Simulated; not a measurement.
# Rb2Ag2Br4, HSE06: a self-consistent calculation at fixed positions

Program: an electronic-structure code (development build), plane waves with its own PAW datasets. The cell is a known structure type with other elements put in, then strained and with its atoms displaced. It was generated, and needn't be a real material.

## Input

Lengths are in Å, energies in eV and positions fractional. Keys for the starting density, mixing and convergence are left out.

```yaml
crystal:
  lattice:
    - [-0.004398, 4.683767, 0.002102]
    - [10.162054, -2.351445, -0.003111]
    - [0.001231, -0.002733, -6.072169]
  atoms:
    - { symbol: Rb, position: [0.656469, 0.173435, 0.708711] }
    - { symbol: Rb, position: [0.411421, 0.832392, 0.258632] }
    - { symbol: Ag, position: [0.149943, 0.41127, 0.248009] }
    - { symbol: Ag, position: [0.7745, 0.590333, 0.779264] }
    - { symbol: Br, position: [0.913618, 0.833503, 0.763224] }
    - { symbol: Br, position: [0.056053, 0.112236, 0.249324] }
    - { symbol: Br, position: [0.287882, 0.438937, 0.726867] }
    - { symbol: Br, position: [0.80675, 0.590109, 0.258771] }
kpoints:
  mp_grid: { grid: [3, 1, 2], shift: [0, 0, 0] }
magnetization:
  spin_polarized: false
scf:
  occupations: { method: fermi_dirac }
hamiltonian:
  pseudopotentials: { kind: paw }
  xc: hse06
basis:
  ecutwfc: 420
```

## Result

The hybrid ran on the mesh above. Its free energy and density were then corrected to a 4×2×3 mesh, by adding the change that a PBE run showed between the two meshes.

- Free energy: -32876.0094 eV per cell, -4109.5012 eV per atom (its zero depends on the PAW datasets)
- Valence electrons: 84
- k-points at the start of the run: 4
- Spin: not polarised

Electrons near each atom are the smooth valence density's integral over a sphere (radii in Å: Rb 1.40, Ag 1.40, Br 1.40). The spheres may overlap, only waves up to 11 Å⁻¹ are summed, and the values aren't ionic charges.

| Atom | Electrons |
|---|---|
| Rb 1 | 7.43 |
| Rb 2 | 7.44 |
| Ag 3 | 17.80 |
| Ag 4 | 18.05 |
| Br 5 | 6.15 |
| Br 6 | 6.06 |
| Br 7 | 6.14 |
| Br 8 | 6.10 |

Long-wave Fourier components of the smooth valence density, as its integral over the cell times exp(-iG·r), in electrons:

| h k l | d, Å | Re | Im |
|---|---|---|---|
| 0 1 0 | 10.160 | -26.3 | 2.57 |
| 0 0 1 | 6.072 | 0.47 | -0.61 |
| 0 1 1 | 5.213 | -11.7 | 1.36 |
| 0 1 -1 | 5.211 | 6.83 | 5.04 |
| 0 2 0 | 5.080 | 11.1 | -1.64 |
| 1 -1 0 | 4.566 | 6.60 | 2.05 |
| 1 0 0 | 4.562 | 12.5 | 5.35 |
| 0 2 1 | 3.897 | 22.2 | -3.51 |
| 0 2 -1 | 3.896 | -19.2 | 0.91 |
| 1 -2 0 | 3.856 | -25.4 | -4.15 |
| 1 1 0 | 3.849 | -22.4 | -4.04 |
| 1 -1 -1 | 3.651 | -23.8 | -10.1 |
| 1 0 -1 | 3.649 | 30.0 | 9.26 |
| 1 -1 1 | 3.648 | 28.9 | 4.84 |

This state isn't known to be the ground state.
